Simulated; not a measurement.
# PDy, a composed functional: a self-consistent calculation at fixed positions

Program: an electronic-structure code (development build), plane waves with its own PAW datasets. The cell is a known structure type with other elements put in, at an estimated volume. It was generated, and needn't be a real material.

## Input

Lengths are in Å, energies in eV and positions fractional. Keys for the starting density, mixing and convergence are left out.

```yaml
crystal:
  lattice:
    - [0.0, 2.903262, 2.903262]
    - [2.903262, 0.0, 2.903262]
    - [2.903262, 2.903262, 0.0]
  atoms:
    - { symbol: P, position: [0.0, 0.0, 0.0] }
    - { symbol: Dy, position: [0.5, 0.5, 0.5] }
kpoints:
  mp_grid: { grid: [5, 5, 5], shift: [0.0, 0.0, 0.0] }
magnetization:
  spin_polarized: false
scf:
  occupations: { method: fermi_dirac }
  lower_state_search: standard
hamiltonian:
  pseudopotentials: { kind: paw }
  xc: { exchange: r2scan, correlation: pbe }
basis:
  ecutwfc: 500
```

## Result

- Free energy: -11374.6120 eV per cell, -5687.3060 eV per atom (its zero depends on the PAW datasets)
- Energy extrapolated to zero smearing: -11374.4819 eV per cell
- Valence electrons: 25
- k-points at the start of the run: 63 (the crystal's symmetry wasn't imposed)
- Spin: not polarised

Electrons near each atom are the smooth valence density's integral over a sphere (radii in Å: P 1.39, Dy 1.40). The spheres may overlap, only waves up to 11 Å⁻¹ are summed, and the values aren't ionic charges.

| Atom | Electrons |
|---|---|
| P 1 | 4.58 |
| Dy 2 | 17.67 |

Long-wave Fourier components of the smooth valence density, as its integral over the cell times exp(-iG·r), in electrons:

| h k l | d, Å | Re | Im |
|---|---|---|---|
| 0 0 1 | 3.352 | -11.2 | 0.00 |
| 0 1 0 | 3.352 | -11.2 | 0.00 |
| 1 0 0 | 3.352 | -11.2 | 0.00 |
| 1 1 1 | 3.352 | -11.2 | 0.00 |
| 0 1 1 | 2.903 | 14.0 | 0.00 |
| 1 0 1 | 2.903 | 14.0 | 0.00 |
| 1 1 0 | 2.903 | 14.0 | 0.00 |
| 0 1 -1 | 2.053 | 9.20 | 0.00 |
| 1 0 -1 | 2.053 | 9.20 | 0.00 |
| 1 1 2 | 2.053 | 9.20 | 0.00 |
| 1 2 1 | 2.053 | 9.20 | 0.00 |
| 1 -1 0 | 2.053 | 9.20 | 0.00 |
| 2 1 1 | 2.053 | 9.20 | 0.00 |
| 0 1 2 | 1.751 | -7.26 | 0.00 |

This state isn't known to be the ground state.
